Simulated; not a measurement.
# Y6Ga6Mg6, a composed functional: a self-consistent calculation at fixed positions

Program: an electronic-structure code (development build), plane waves with its own PAW datasets. The cell is strained, with displaced atoms. It was generated, and needn't be a real material.

## Input

Lengths are in Å, energies in eV and positions fractional. Keys for the starting density, mixing and convergence are left out.

```yaml
crystal:
  lattice:
    - [3.520339, 6.214138, -0.060092]
    - [-3.559329, 6.236649, -0.066832]
    - [0.008198, -0.089128, 9.05491]
  atoms:
    - { symbol: "Y", position: [0.587794, 0.434319, 0.259684] }
    - { symbol: "Y", position: [0.578844, 0.422505, 0.739645] }
    - { symbol: "Y", position: [0.419799, 0.002223, 0.265677] }
    - { symbol: "Y", position: [0.413958, 0.023232, 0.735642] }
    - { symbol: "Y", position: [0.02451, 0.57325, 0.256573] }
    - { symbol: "Y", position: [0.014361, 0.567023, 0.746867] }
    - { symbol: Ga, position: [0.338489, 0.33273, 0.004046] }
    - { symbol: Ga, position: [0.342765, 0.323197, 0.517844] }
    - { symbol: Ga, position: [0.656979, 0.684806, 0.001202] }
    - { symbol: Ga, position: [0.665044, 0.673181, 0.509861] }
    - { symbol: Ga, position: [0.995698, 0.014817, 0.253772] }
    - { symbol: Ga, position: [0.997387, 0.000379, 0.752808] }
    - { symbol: Mg, position: [0.256732, 0.743166, 0.004165] }
    - { symbol: Mg, position: [0.226899, 0.744397, 0.504962] }
    - { symbol: Mg, position: [0.758429, 0.99635, 0.986369] }
    - { symbol: Mg, position: [0.758634, 0.977096, 0.519775] }
    - { symbol: Mg, position: [0.002843, 0.221475, 0.989367] }
    - { symbol: Mg, position: [0.998614, 0.257688, 0.500194] }
kpoints:
  mp_grid: { grid: [3, 3, 2], shift: [0.5, 0.0, 0.0] }
magnetization:
  spin_polarized: false
scf:
  occupations: { method: fermi_dirac }
  lower_state_search: "off"
hamiltonian:
  pseudopotentials: { kind: paw }
  xc: { exchange: pbe, correlation: pbe }
basis:
  ecutwfc: 420
```

## Result

- Free energy: -57341.1591 eV per cell, -3185.6200 eV per atom (its zero depends on the PAW datasets)
- Energy extrapolated to zero smearing: -57341.0589 eV per cell
- Valence electrons: 204
- k-points at the start of the run: 10
- Spin: not polarised

Electrons near each atom are the smooth valence density's integral over a sphere (radii in Å: Y 1.40, Ga 1.40, Mg 1.40). The spheres may overlap, only waves up to 11 Å⁻¹ are summed, and the values aren't ionic charges.

| Atom | Electrons |
|---|---|
| Y 1 | 8.85 |
| Y 2 | 8.87 |
| Y 3 | 8.85 |
| Y 4 | 8.91 |
| Y 5 | 8.84 |
| Y 6 | 8.89 |
| Ga 7 | 12.10 |
| Ga 8 | 12.28 |
| Ga 9 | 12.06 |
| Ga 10 | 12.20 |
| Ga 11 | 12.07 |
| Ga 12 | 12.13 |
| Mg 13 | 9.03 |
| Mg 14 | 9.05 |
| Mg 15 | 9.04 |
| Mg 16 | 9.14 |
| Mg 17 | 9.00 |
| Mg 18 | 9.07 |

Long-wave Fourier components of the smooth valence density, as its integral over the cell times exp(-iG·r), in electrons:

| h k l | d, Å | Re | Im |
|---|---|---|---|
| 0 0 1 | 9.053 | -3.69 | 4.47 |
| 1 1 0 | 6.224 | 4.20 | 2.34 |
| 0 1 0 | 6.171 | 6.07 | -0.57 |
| 1 0 0 | 6.138 | 4.91 | -1.51 |
| 1 1 -1 | 5.178 | 7.28 | 0.99 |
| 0 1 -1 | 5.126 | 0.29 | -1.15 |
| 1 0 -1 | 5.100 | 0.95 | -0.32 |
| 1 1 1 | 5.082 | 0.12 | -1.99 |
| 0 1 1 | 5.072 | 3.47 | 1.40 |
| 1 0 1 | 5.061 | -1.46 | -0.61 |
| 0 0 2 | 4.527 | 26.1 | -3.75 |
| 1 1 -2 | 3.696 | -18.4 | -0.56 |
| 0 1 -2 | 3.670 | -12.9 | 1.74 |
| 1 0 -2 | 3.658 | -14.0 | -3.26 |

This state isn't known to be the ground state.
